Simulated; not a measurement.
# Ag2Ba2, HSE06 with spin-orbit coupling: a self-consistent calculation at fixed positions

Program: an electronic-structure code (development build), plane waves with its own PAW datasets. The cell is a known structure type with other elements put in, then strained and with its atoms displaced. It was generated, and needn't be a real material.

## Input

Lengths are in Å, energies in eV and positions fractional. Keys for the starting density, mixing and convergence are left out.

```yaml
crystal:
  lattice:
    - [2.511054, 4.40446, -0.006443]
    - [-2.556424, 4.430655, 0.012039]
    - [-0.019808, 0.003462, 5.4039]
  atoms:
    - { symbol: Ag, position: [0.023307, 0.988378, 0.003181] }
    - { symbol: Ag, position: [0.995865, 0.993986, 0.498069] }
    - { symbol: Ba, position: [0.341268, 0.326804, 0.241434] }
    - { symbol: Ba, position: [0.662347, 0.674573, 0.74785] }
kpoints:
  mp_grid: { grid: [3, 2, 2], shift: [0, 0, 0] }
magnetization:
  noncollinear: true
  spin_orbit: true
scf:
  occupations: { method: fermi_dirac }
hamiltonian:
  pseudopotentials: { kind: paw_fr }
  xc: hse06
basis:
  ecutwfc: 420
```

## Result

The hybrid ran on the mesh above. Its free energy and density were then corrected to a 4×4×4 mesh, by adding the change that a PBE run showed between the two meshes.

- Free energy: -27091.0150 eV per cell, -6772.7537 eV per atom (its zero depends on the PAW datasets)
- Valence electrons: 58
- k-points at the start of the run: 8
- Spin: spinor wavefunctions, with every site's spin moment under 0.01 μB

Electrons near each atom are the smooth valence density's integral over a sphere (radii in Å: Ag 1.40, Ba 1.40). The spheres may overlap, only waves up to 11 Å⁻¹ are summed, and the values aren't ionic charges.

| Atom | Electrons |
|---|---|
| Ag 1 | 18.22 |
| Ag 2 | 18.21 |
| Ba 3 | 7.41 |
| Ba 4 | 7.41 |

Long-wave Fourier components of the smooth valence density, as the integral over the cell of the density times exp(-iG·r), in electrons:

| h k l | d, Å | Re | Im |
|---|---|---|---|
| 0 0 1 | 5.404 | 0.27 | -0.53 |
| 1 1 0 | 4.417 | 25.4 | -0.06 |
| 0 1 0 | 4.415 | 25.9 | 1.76 |
| 1 0 0 | 4.376 | 24.9 | -1.80 |
| 0 1 1 | 3.431 | -7.54 | -0.18 |
| 1 1 1 | 3.422 | 7.12 | -2.21 |
| 1 1 -1 | 3.418 | -7.29 | -1.10 |
| 1 0 -1 | 3.410 | 6.85 | -2.26 |
| 0 1 -1 | 3.407 | 7.26 | 0.65 |
| 1 0 1 | 3.391 | -7.26 | -2.96 |
| 0 0 2 | 2.702 | 17.4 | -0.56 |
| 1 2 0 | 2.558 | 26.9 | 1.02 |
| 2 1 0 | 2.535 | 26.3 | -1.53 |
| 1 -1 0 | 2.534 | 26.3 | -2.54 |

This state isn't known to be the ground state.
